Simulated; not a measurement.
# K2TeCl6, PBEsol: a self-consistent calculation at fixed positions

Program: an electronic-structure code (development build), plane waves with its own PAW datasets. The cell is a known structure type with other elements put in, then strained and with its atoms displaced. It was generated, and needn't be a real material.

## Input

Lengths are in Å, energies in eV and positions fractional. Keys for the starting density, mixing and convergence are left out.

```yaml
crystal:
  lattice:
    - [0.012574, 5.294411, 5.314501]
    - [5.295089, -0.009134, 5.336209]
    - [5.294948, 5.315979, -0.008993]
  atoms:
    - { symbol: K, position: [0.240715, 0.247856, 0.277066] }
    - { symbol: K, position: [0.775484, 0.732065, 0.765228] }
    - { symbol: Te, position: [0.972749, 0.010923, 0.974606] }
    - { symbol: Cl, position: [0.752438, 0.283471, 0.224524] }
    - { symbol: Cl, position: [0.259358, 0.713732, 0.262528] }
    - { symbol: Cl, position: [0.237726, 0.782658, 0.765217] }
    - { symbol: Cl, position: [0.722601, 0.210918, 0.75536] }
    - { symbol: Cl, position: [0.242982, 0.25389, 0.755096] }
    - { symbol: Cl, position: [0.789531, 0.802735, 0.204717] }
kpoints:
  mp_grid: { grid: [3, 3, 3], shift: [0.0, 0.0, 0.0] }
magnetization:
  spin_polarized: false
scf:
  occupations: { method: cold, width: 0.2378 }
  lower_state_search: "off"
hamiltonian:
  pseudopotentials: { kind: paw }
  xc: pbesol
basis:
  ecutwfc: 420
```

## Result

- Free energy: -16307.5518 eV per cell, -1811.9502 eV per atom (its zero depends on the PAW datasets)
- Energy extrapolated to zero smearing: -16307.5518 eV per cell
- Valence electrons: 76
- k-points at the start of the run: 14
- Spin: not polarised

Electrons near each atom are the smooth valence density's integral over a sphere (radii in Å: K 1.40, Te 1.40, Cl 1.28). The spheres may overlap, only waves up to 11 Å⁻¹ are summed, and the values aren't ionic charges.

| Atom | Electrons |
|---|---|
| K 1 | 7.76 |
| K 2 | 7.76 |
| Te 3 | 14.16 |
| Cl 4 | 6.13 |
| Cl 5 | 6.10 |
| Cl 6 | 6.23 |
| Cl 7 | 6.15 |
| Cl 8 | 6.15 |
| Cl 9 | 6.41 |

Long-wave Fourier components of the smooth valence density, as its integral over the cell times exp(-iG·r), in electrons:

| h k l | d, Å | Re | Im |
|---|---|---|---|
| 0 1 0 | 6.143 | 14.5 | -1.49 |
| 0 0 1 | 6.142 | 15.9 | 2.45 |
| 1 1 1 | 6.129 | 13.5 | 2.13 |
| 1 0 0 | 6.109 | 15.8 | 1.70 |
| 1 1 0 | 5.330 | 10.4 | 5.38 |
| 1 0 1 | 5.310 | 9.64 | 7.80 |
| 0 1 1 | 5.289 | 10.2 | 5.59 |
| 0 1 -1 | 3.772 | 14.0 | -2.36 |
| 1 2 1 | 3.759 | 13.8 | 11.4 |
| 1 1 2 | 3.752 | 12.7 | 0.57 |
| 2 1 1 | 3.751 | 13.5 | 1.12 |
| 1 0 -1 | 3.750 | 14.1 | 4.08 |
| 1 -1 0 | 3.743 | 13.4 | 1.42 |
| 1 2 0 | 3.217 | 7.04 | 2.57 |

This state isn't known to be the ground state.
